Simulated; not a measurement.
# Si2Cr2Pr, a composed functional: a self-consistent calculation at fixed positions

Program: an electronic-structure code (development build), plane waves with its own PAW datasets. The cell is a known structure type with other elements put in, at an estimated volume. It was generated, and needn't be a real material.

## Input

Lengths are in Å, energies in eV and positions fractional. Keys for the starting density, mixing and convergence are left out.

```yaml
crystal:
  lattice:
    - [4.158381, 0.0, 0.0]
    - [-2.079191, 3.601267, 0.0]
    - [0.0, 0.0, 6.523553]
  atoms:
    - { symbol: Si, position: [0.3333, 0.6667, 0.2599] }
    - { symbol: Si, position: [0.6667, 0.3333, 0.7401] }
    - { symbol: Cr, position: [0.3333, 0.6667, 0.6444] }
    - { symbol: Cr, position: [0.6667, 0.3333, 0.3556] }
    - { symbol: Pr, position: [0.0, 0.0, 0.0] }
kpoints:
  mp_grid: { grid: [3, 3, 2], shift: [0, 0, 0] }
magnetization:
  spin_polarized: false
scf:
  occupations: { method: fermi_dirac }
hamiltonian:
  pseudopotentials: { kind: paw }
  xc: { exchange: pbe, correlation: pbe, exx: { coeff: 0.064 } }
basis:
  ecutwfc: 420
```

## Result

The hybrid ran on the mesh above. Its free energy and density were then corrected to a 5×5×3 mesh, by adding the change that a PBE run showed between the two meshes.

- Free energy: -14959.4347 eV per cell, -2991.8869 eV per atom (its zero depends on the PAW datasets)
- Valence electrons: 49
- k-points at the start of the run: 8
- Spin: not polarised

Electrons near each atom are the smooth valence density's integral over a sphere (radii in Å: Si 1.40, Cr 1.40, Pr 1.40). The spheres may overlap, only waves up to 11 Å⁻¹ are summed, and the values aren't ionic charges.

| Atom | Electrons |
|---|---|
| Si 1 | 3.56 |
| Si 2 | 3.56 |
| Cr 3 | 13.26 |
| Cr 4 | 13.26 |
| Pr 5 | 10.43 |

Long-wave Fourier components of the smooth valence density, as its integral over the cell times exp(-iG·r), in electrons:

| h k l | d, Å | Re | Im |
|---|---|---|---|
| 0 0 1 | 6.524 | -5.42 | 0.00 |
| 0 1 0 | 3.601 | -5.14 | 0.00 |
| 1 0 0 | 3.601 | -5.14 | 0.00 |
| 1 -1 0 | 3.601 | -5.15 | 0.00 |
| 0 0 2 | 3.262 | -1.30 | 0.00 |
| 0 1 1 | 3.153 | 0.84 | 0.00 |
| 0 1 -1 | 3.153 | 22.9 | 0.00 |
| 1 0 1 | 3.153 | 22.9 | 0.00 |
| 1 0 -1 | 3.153 | 0.84 | 0.00 |
| 1 -1 1 | 3.153 | 0.85 | 0.00 |
| 1 -1 -1 | 3.153 | 22.9 | 0.00 |
| 0 1 2 | 2.418 | 19.2 | 0.00 |
| 0 1 -2 | 2.418 | -6.88 | 0.00 |
| 1 0 2 | 2.418 | -6.88 | 0.00 |

This state isn't known to be the ground state.
